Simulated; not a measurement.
# Br2Cl, a composed functional: a self-consistent calculation at fixed positions

Program: an electronic-structure code (development build), plane waves with its own PAW datasets. The system is an isolated atom, molecule or cluster in a periodic box.

## Input

Lengths are in Å, energies in eV and positions fractional. Keys for the starting density, mixing and convergence are left out.

```yaml
crystal:
  lattice:
    - [14.560507, 0.0, 0.0]
    - [0.0, 13.188921, 0.0]
    - [0.0, 0.0, 14.660753]
  atoms:
    - { symbol: Br, position: [0.498871979, 0.497041306, 0.499983791] }
    - { symbol: Cl, position: [0.398461238, 0.560100677, 0.604263343] }
    - { symbol: Br, position: [0.601538762, 0.439899323, 0.395736657] }
kpoints:
  mp_grid: { grid: [1, 1, 1], shift: [0, 0, 0] }
magnetization:
  spin_polarized: false
scf:
  occupations: { method: fermi_dirac }
hamiltonian:
  pseudopotentials: { kind: paw }
  xc:
    exchange: pbe
    correlation: pbe
    exx: { coeff: 0.457, omega: 0.206 }
basis:
  ecutwfc: 420
```

## Result

- Free energy: -6651.6868 eV per cell, -2217.2289 eV per atom (its zero depends on the PAW datasets)
- Valence electrons: 21
- k-points at the start of the run: 1
- Spin: not polarised

Electrons near each atom are the smooth valence density's integral over a sphere (radii in Å: Br 1.40, Cl 1.28). The spheres may overlap, only waves up to 11 Å⁻¹ are summed, and the values aren't ionic charges.

| Atom | Electrons |
|---|---|
| Br 1 | 6.10 |
| Cl 2 | 6.14 |
| Br 3 | 6.07 |

Long-wave Fourier components of the smooth valence density, as its integral over the cell times exp(-iG·r), in electrons:

| h k l | d, Å | Re | Im |
|---|---|---|---|
| 0 0 1 | 14.661 | -17.4 | 0.12 |
| 1 0 0 | 14.560 | -17.6 | -0.16 |
| 0 1 0 | 13.189 | -19.1 | -0.04 |
| 1 0 1 | 10.331 | 19.5 | 0.04 |
| 1 0 -1 | 10.331 | 9.95 | 0.27 |
| 0 1 1 | 9.805 | 13.0 | -0.08 |
| 0 1 -1 | 9.805 | 18.8 | 0.18 |
| 1 1 0 | 9.775 | 18.9 | 0.22 |
| 1 -1 0 | 9.775 | 13.2 | 0.13 |
| 1 1 1 | 8.133 | -17.7 | -0.05 |
| 1 1 -1 | 8.133 | -13.8 | -0.38 |
| 1 -1 1 | 8.133 | -17.8 | -0.04 |
| 1 -1 -1 | 8.133 | -4.77 | -0.19 |
| 0 0 2 | 7.330 | 9.02 | -0.30 |

This state isn't known to be the ground state.
